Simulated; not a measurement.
# Dy2Cr2O8, r2SCAN: a self-consistent calculation at fixed positions

Program: an electronic-structure code (development build), plane waves with its own PAW datasets. The cell is strained, with displaced atoms. It was generated, and needn't be a real material.

## Input

Lengths are in Å, energies in eV and positions fractional. Keys for the starting density, mixing and convergence are left out.

```yaml
crystal:
  lattice:
    - [-3.724599, 3.590535, 3.220471]
    - [3.815722, -3.480858, 3.199347]
    - [3.627861, 3.38412, -3.095603]
  atoms:
    - { symbol: Dy, position: [0.986744, 0.982607, 0.989306] }
    - { symbol: Dy, position: [0.749723, 0.251905, 0.495062] }
    - { symbol: Cr, position: [0.504736, 0.502588, 0.020364] }
    - { symbol: Cr, position: [0.257836, 0.748786, 0.500016] }
    - { symbol: O, position: [0.519693, 0.330467, 0.20502] }
    - { symbol: O, position: [0.078554, 0.398021, 0.313965] }
    - { symbol: O, position: [0.155821, 0.337761, 0.821435] }
    - { symbol: O, position: [0.084849, 0.778732, 0.672562] }
    - { symbol: O, position: [0.25399, 0.928761, 0.336463] }
    - { symbol: O, position: [0.67585, 0.482086, 0.816077] }
    - { symbol: O, position: [0.608819, 0.912354, 0.688824] }
    - { symbol: O, position: [0.664795, 0.856201, 0.178603] }
kpoints:
  mp_grid: { grid: [4, 4, 4], shift: [0.0, 0.5, 0.0] }
magnetization:
  spin_polarized: false
scf:
  occupations: { method: fermi_dirac, width: 0.0209 }
  lower_state_search: standard
hamiltonian:
  pseudopotentials: { kind: paw }
  xc: r2scan
basis:
  ecutwfc: 500
```

## Result

- Free energy: -32551.1257 eV per cell, -2712.5938 eV per atom (its zero depends on the PAW datasets)
- Energy extrapolated to zero smearing: -32551.0984 eV per cell
- Valence electrons: 116
- k-points at the start of the run: 32
- Spin: not polarised

Electrons near each atom are the smooth valence density's integral over a sphere (radii in Å: Dy 1.40, Cr 1.40, O 0.95). The spheres may overlap, only waves up to 11 Å⁻¹ are summed, and the values aren't ionic charges.

| Atom | Electrons |
|---|---|
| Dy 1 | 17.78 |
| Dy 2 | 17.83 |
| Cr 3 | 15.54 |
| Cr 4 | 16.18 |
| O 5 | 5.80 |
| O 6 | 5.67 |
| O 7 | 5.72 |
| O 8 | 5.69 |
| O 9 | 5.82 |
| O 10 | 5.63 |
| O 11 | 5.76 |
| O 12 | 5.67 |

Long-wave Fourier components of the smooth valence density, as the integral over the cell of the density times exp(-iG·r), in electrons:

| h k l | d, Å | Re | Im |
|---|---|---|---|
| 1 -1 0 | 5.158 | -0.30 | -0.14 |
| 0 0 1 | 5.018 | -1.21 | -0.89 |
| 0 1 0 | 4.929 | 2.83 | -1.13 |
| 1 0 0 | 4.806 | 1.47 | 4.69 |
| 1 0 -1 | 4.790 | 3.20 | -3.48 |
| 0 1 -1 | 4.638 | 3.97 | 1.76 |
| 1 -1 -1 | 3.720 | 55.2 | -0.12 |
| 1 -1 1 | 3.485 | 53.6 | 1.81 |
| 1 1 -1 | 3.207 | -1.22 | 2.93 |
| 1 -2 0 | 2.959 | -2.05 | 1.47 |
| 0 1 1 | 2.945 | -5.07 | 0.17 |
| 2 -1 -1 | 2.938 | -4.38 | -5.29 |
| 2 -1 0 | 2.879 | -2.18 | 4.71 |
| 1 0 1 | 2.858 | -2.33 | 8.01 |

This state isn't known to be the ground state. Spin polarisation was switched off, and a magnetic state may lie much lower.
